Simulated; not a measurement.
# AsAg, r2SCAN: a self-consistent calculation at fixed positions

Program: an electronic-structure code (development build), plane waves with its own PAW datasets. The system is an isolated atom, molecule or cluster in a periodic box.

## Input

Lengths are in Å, energies in eV and positions fractional. Keys for the starting density, mixing and convergence are left out.

```yaml
crystal:
  lattice:
    - [12.156719, 0.0, 0.0]
    - [0.0, 13.857029, 0.0]
    - [0.0, 0.0, 12.400187]
  atoms:
    - { symbol: As, position: [0.897795, 0.833389, 0.814722] }
    - { symbol: Ag, position: [0.981791, 0.627154, 0.750127] }
kpoints:
  mp_grid: { grid: [1, 1, 1], shift: [0.0, 0.0, 0.0] }
magnetization:
  spin_polarized: false
scf:
  occupations: { method: fermi_dirac }
  lower_state_search: "off"
hamiltonian:
  pseudopotentials: { kind: paw }
  xc: r2scan
basis:
  ecutwfc: 500
```

## Result

- Free energy: -12462.5923 eV per cell, -6231.2961 eV per atom (its zero depends on the PAW datasets)
- Energy extrapolated to zero smearing: -12462.4533 eV per cell
- Valence electrons: 34
- k-points at the start of the run: 1
- Spin: not polarised

Electrons near each atom are the smooth valence density's integral over a sphere (radii in Å: As 1.40, Ag 1.40). The spheres may overlap, only waves up to 11 Å⁻¹ are summed, and the values aren't ionic charges.

| Atom | Electrons |
|---|---|
| As 1 | 13.47 |
| Ag 2 | 17.78 |

Long-wave Fourier components of the smooth valence density, as its integral over the cell times exp(-iG·r), in electrons:

| h k l | d, Å | Re | Im |
|---|---|---|---|
| 0 1 0 | 13.857 | -5.45 | 26.1 |
| 0 0 1 | 12.400 | 5.84 | 31.8 |
| 1 0 0 | 12.157 | 29.9 | 10.9 |
| 0 1 1 | 9.241 | -21.5 | -1.00 |
| 0 1 -1 | 9.241 | 27.1 | 10.9 |
| 1 1 0 | 9.139 | -15.6 | 25.6 |
| 1 -1 0 | 9.139 | 2.23 | -20.0 |
| 1 0 1 | 8.681 | -5.34 | 31.6 |
| 1 0 -1 | 8.681 | 14.4 | -24.8 |
| 1 1 1 | 7.356 | -24.4 | -9.59 |
| 1 1 -1 | 7.356 | 23.1 | 20.5 |
| 1 -1 1 | 7.356 | 24.0 | -1.11 |
| 1 -1 -1 | 7.356 | -14.0 | -3.27 |
| 0 2 0 | 6.928 | -7.51 | -5.49 |

This state isn't known to be the ground state.
